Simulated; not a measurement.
# Zn18O18, r2SCAN +U: a self-consistent calculation at fixed positions

Program: an electronic-structure code (development build), plane waves with its own PAW datasets. The cell is a crystal's, with a point defect. It was generated, and needn't be a real material.

## Input

Lengths are in Å, energies in eV and positions fractional. Keys for the starting density, mixing and convergence are left out.

```yaml
crystal:
  lattice:
    - [9.6846048, 0.0, 0.0]
    - [-4.8423024, 8.38711378, 0.0]
    - [0.0, 0.0, 5.21354558]
  atoms:
    - { symbol: Zn, position: [0.111111111, 0.888888889, 0.0] }
    - { symbol: Zn, position: [0.111111111, 0.222222222, 0.0] }
    - { symbol: Zn, position: [0.125812281, 0.562906141, 0.008004787] }
    - { symbol: Zn, position: [0.444444444, 0.888888889, 0.0] }
    - { symbol: Zn, position: [0.444444444, 0.222222222, 0.0] }
    - { symbol: Zn, position: [0.444444444, 0.555555556, 0.0] }
    - { symbol: Zn, position: [0.777777778, 0.888888889, 0.0] }
    - { symbol: Zn, position: [0.770427193, 0.207521052, 0.008004787] }
    - { symbol: Zn, position: [0.770427193, 0.562906141, 0.008004787] }
    - { symbol: Zn, position: [0.222222222, 0.777777778, 0.5] }
    - { symbol: Zn, position: [0.222222222, 0.111111111, 0.5] }
    - { symbol: Zn, position: [0.222222222, 0.444444444, 0.5] }
    - { symbol: Zn, position: [0.555555556, 0.777777778, 0.5] }
    - { symbol: Zn, position: [0.555555556, 0.111111111, 0.5] }
    - { symbol: Zn, position: [0.555555556, 0.444444444, 0.5] }
    - { symbol: Zn, position: [0.888888889, 0.777777778, 0.5] }
    - { symbol: Zn, position: [0.888888889, 0.111111111, 0.5] }
    - { symbol: Zn, position: [0.888888889, 0.444444444, 0.475032032] }
    - { symbol: O, position: [0.111111111, 0.888888889, 0.379] }
    - { symbol: O, position: [0.111111111, 0.222222222, 0.379] }
    - { symbol: O, position: [0.111111111, 0.555555556, 0.379] }
    - { symbol: O, position: [0.444444444, 0.888888889, 0.379] }
    - { symbol: O, position: [0.444444444, 0.222222222, 0.379] }
    - { symbol: O, position: [0.444444444, 0.555555556, 0.379] }
    - { symbol: O, position: [0.777777778, 0.888888889, 0.379] }
    - { symbol: O, position: [0.777777778, 0.222222222, 0.379] }
    - { symbol: O, position: [0.777777778, 0.555555556, 0.379] }
    - { symbol: O, position: [0.222222222, 0.777777778, 0.879] }
    - { symbol: O, position: [0.222222222, 0.111111111, 0.879] }
    - { symbol: O, position: [0.222222222, 0.444444444, 0.879] }
    - { symbol: O, position: [0.555555556, 0.777777778, 0.879] }
    - { symbol: O, position: [0.555555556, 0.111111111, 0.879] }
    - { symbol: O, position: [0.555555556, 0.444444444, 0.879] }
    - { symbol: O, position: [0.888888889, 0.777777778, 0.879] }
    - { symbol: O, position: [0.888888889, 0.111111111, 0.879] }
    - { symbol: O, position: [0.888888889, 0.444444444, 0.879], spin: 1.0 }
kpoints:
  mp_grid: { grid: [2, 2, 4], shift: [0.0, 0.0, 0.0] }
magnetization:
  spin_polarized: true
scf:
  occupations: { method: gaussian, width: 0.0569 }
hamiltonian:
  pseudopotentials: { kind: paw }
  xc: r2scan
  hubbard:
    projectors: all-electron-ortho-atomic
    sites: [{ species: O, l: p, u_eff: 5.3 }]
basis:
  ecutwfc: 500
total_charge: 1
```

## Result

- Free energy: -70090.2668 eV per cell, -1946.9519 eV per atom (its zero depends on the PAW datasets)
- Energy extrapolated to zero smearing: -70090.2668 eV per cell
- Valence electrons: 323
- k-points at the start of the run: 12 (the crystal's symmetry wasn't imposed)
- Spin: collinear

Electrons near each atom are the smooth valence density's integral over a sphere (radii in Å: Zn 1.40, O 0.95). The spheres may overlap, only waves up to 11 Å⁻¹ are summed, and the values aren't ionic charges. The spin moments are the program's own, from other spheres that don't overlap.

| Atom | Electrons | Spin moment, μB |
|---|---|---|
| Zn 1 | 11.81 | 0.00 |
| Zn 2 | 11.81 | 0.00 |
| Zn 3 | 11.80 | 0.04 |
| Zn 4 | 11.81 | 0.00 |
| Zn 5 | 11.81 | 0.00 |
| Zn 6 | 11.81 | 0.01 |
| Zn 7 | 11.81 | 0.00 |
| Zn 8 | 11.83 | 0.01 |
| Zn 9 | 11.80 | 0.04 |
| Zn 10 | 11.82 | 0.00 |
| Zn 11 | 11.81 | 0.00 |
| Zn 12 | 11.82 | 0.00 |
| Zn 13 | 11.81 | 0.00 |
| Zn 14 | 11.82 | 0.00 |
| Zn 15 | 11.82 | 0.00 |
| Zn 16 | 11.82 | 0.00 |
| Zn 17 | 11.82 | 0.00 |
| Zn 18 | 11.83 | 0.01 |
| O 19 | 5.83 | 0.00 |
| O 20 | 5.83 | 0.00 |
| O 21 | 5.84 | 0.01 |
| O 22 | 5.82 | 0.00 |
| O 23 | 5.83 | 0.00 |
| O 24 | 5.82 | 0.00 |
| O 25 | 5.82 | 0.00 |
| O 26 | 5.84 | 0.00 |
| O 27 | 5.84 | 0.01 |
| O 28 | 5.83 | 0.01 |
| O 29 | 5.82 | 0.00 |
| O 30 | 5.83 | 0.03 |
| O 31 | 5.82 | 0.00 |
| O 32 | 5.83 | 0.01 |
| O 33 | 5.83 | 0.03 |
| O 34 | 5.83 | 0.01 |
| O 35 | 5.83 | 0.01 |
| O 36 | 5.55 | 0.69 |

Long-wave Fourier components of the smooth valence density, as its integral over the cell times exp(-iG·r), in electrons:

| h k l | d, Å | Re | Im |
|---|---|---|---|
| 1 0 0 | 8.387 | -1.87 | -0.74 |
| 1 -1 0 | 8.387 | 1.57 | 1.25 |
| 0 1 0 | 8.387 | 1.64 | 1.23 |
| 0 0 1 | 5.213 | -0.18 | -3.34 |
| 2 -1 0 | 4.842 | 1.22 | 2.11 |
| 1 1 0 | 4.842 | 1.27 | 2.17 |
| 1 -2 0 | 4.842 | -2.51 | -0.01 |
| 1 0 1 | 4.428 | 0.14 | -2.33 |
| 1 0 -1 | 4.428 | -3.24 | 1.18 |
| 1 -1 1 | 4.428 | 0.59 | 3.40 |
| 1 -1 -1 | 4.428 | 1.94 | -1.29 |
| 0 1 1 | 4.428 | 0.62 | 3.42 |
| 0 1 -1 | 4.428 | 2.01 | -1.32 |
| 2 0 0 | 4.194 | -2.25 | -2.05 |

This state isn't known to be the ground state.
